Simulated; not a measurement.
# B3NaBa4N6, r2SCAN: a self-consistent calculation at fixed positions

Program: an electronic-structure code (development build), plane waves with its own PAW datasets. The cell is strained, with displaced atoms. It was generated, and needn't be a real material.

## Input

Lengths are in Å, energies in eV and positions fractional. Keys for the starting density, mixing and convergence are left out.

```yaml
crystal:
  lattice:
    - [-3.918309, 3.914675, 3.927414]
    - [3.925306, -3.9058, 3.925535]
    - [3.930539, 3.91803, -3.918539]
  atoms:
    - { symbol: B, position: [0.000611, 0.500911, 0.506624] }
    - { symbol: B, position: [0.500645, 0.992651, 0.486233] }
    - { symbol: B, position: [0.485698, 0.49283, 0.995701] }
    - { symbol: Na, position: [0.002153, 0.998549, 0.000535] }
    - { symbol: Ba, position: [0.504436, 0.492983, 0.49289] }
    - { symbol: Ba, position: [0.50204, 0.000288, 0.997449] }
    - { symbol: Ba, position: [0.997814, 0.010161, 0.505647] }
    - { symbol: Ba, position: [0.014167, 0.50873, 0.011796] }
    - { symbol: "N", position: [0.988186, 0.325122, 0.32812] }
    - { symbol: "N", position: [0.331662, 0.002946, 0.326736] }
    - { symbol: "N", position: [0.004993, 0.670467, 0.670904] }
    - { symbol: "N", position: [0.666464, 0.006697, 0.670309] }
    - { symbol: "N", position: [0.33058, 0.337263, 0.009807] }
    - { symbol: "N", position: [0.667584, 0.655127, 0.992866] }
kpoints:
  mp_grid: { grid: [3, 3, 3], shift: [0.0, 0.5, 0.5] }
magnetization:
  spin_polarized: false
scf:
  occupations: { method: fermi_dirac, width: 0.0477 }
  lower_state_search: "off"
hamiltonian:
  pseudopotentials: { kind: paw }
  xc: r2scan
basis:
  ecutwfc: 500
```

## Result

- Free energy: -28141.1079 eV per cell, -2010.0791 eV per atom (its zero depends on the PAW datasets)
- Energy extrapolated to zero smearing: -28141.1079 eV per cell
- Valence electrons: 88
- k-points at the start of the run: 14
- Spin: not polarised

Electrons near each atom are the smooth valence density's integral over a sphere (radii in Å: B 1.15, Na 1.40, Ba 1.40, N 1.02). The spheres may overlap, only waves up to 11 Å⁻¹ are summed, and the values aren't ionic charges.

| Atom | Electrons |
|---|---|
| B 1 | 4.59 |
| B 2 | 4.54 |
| B 3 | 4.58 |
| Na 4 | 8.34 |
| Ba 5 | 7.40 |
| Ba 6 | 7.40 |
| Ba 7 | 7.39 |
| Ba 8 | 7.41 |
| N 9 | 5.10 |
| N 10 | 5.13 |
| N 11 | 5.16 |
| N 12 | 5.12 |
| N 13 | 5.20 |
| N 14 | 5.05 |

Long-wave Fourier components of the smooth valence density, as the integral over the cell of the density times exp(-iG·r), in electrons:

| h k l | d, Å | Re | Im |
|---|---|---|---|
| 0 1 0 | 5.559 | 5.67 | -0.76 |
| 0 0 1 | 5.555 | 6.29 | -0.67 |
| 1 0 0 | 5.552 | 5.87 | -0.39 |
| 1 0 -1 | 5.549 | 6.12 | -1.43 |
| 0 1 -1 | 5.539 | 5.99 | 0.31 |
| 1 -1 0 | 5.538 | 5.51 | 0.00 |
| 1 -1 -1 | 3.928 | 4.75 | -0.20 |
| 1 1 -1 | 3.926 | 4.74 | 0.69 |
| 1 -1 1 | 3.916 | 4.73 | 0.04 |
| 0 1 1 | 3.212 | -6.74 | 0.90 |
| 1 1 0 | 3.211 | -4.99 | 0.47 |
| 1 0 1 | 3.207 | -5.98 | -0.76 |
| 1 0 -2 | 3.206 | -4.78 | 1.32 |
| 2 0 -1 | 3.204 | -7.11 | -0.57 |

This state isn't known to be the ground state.
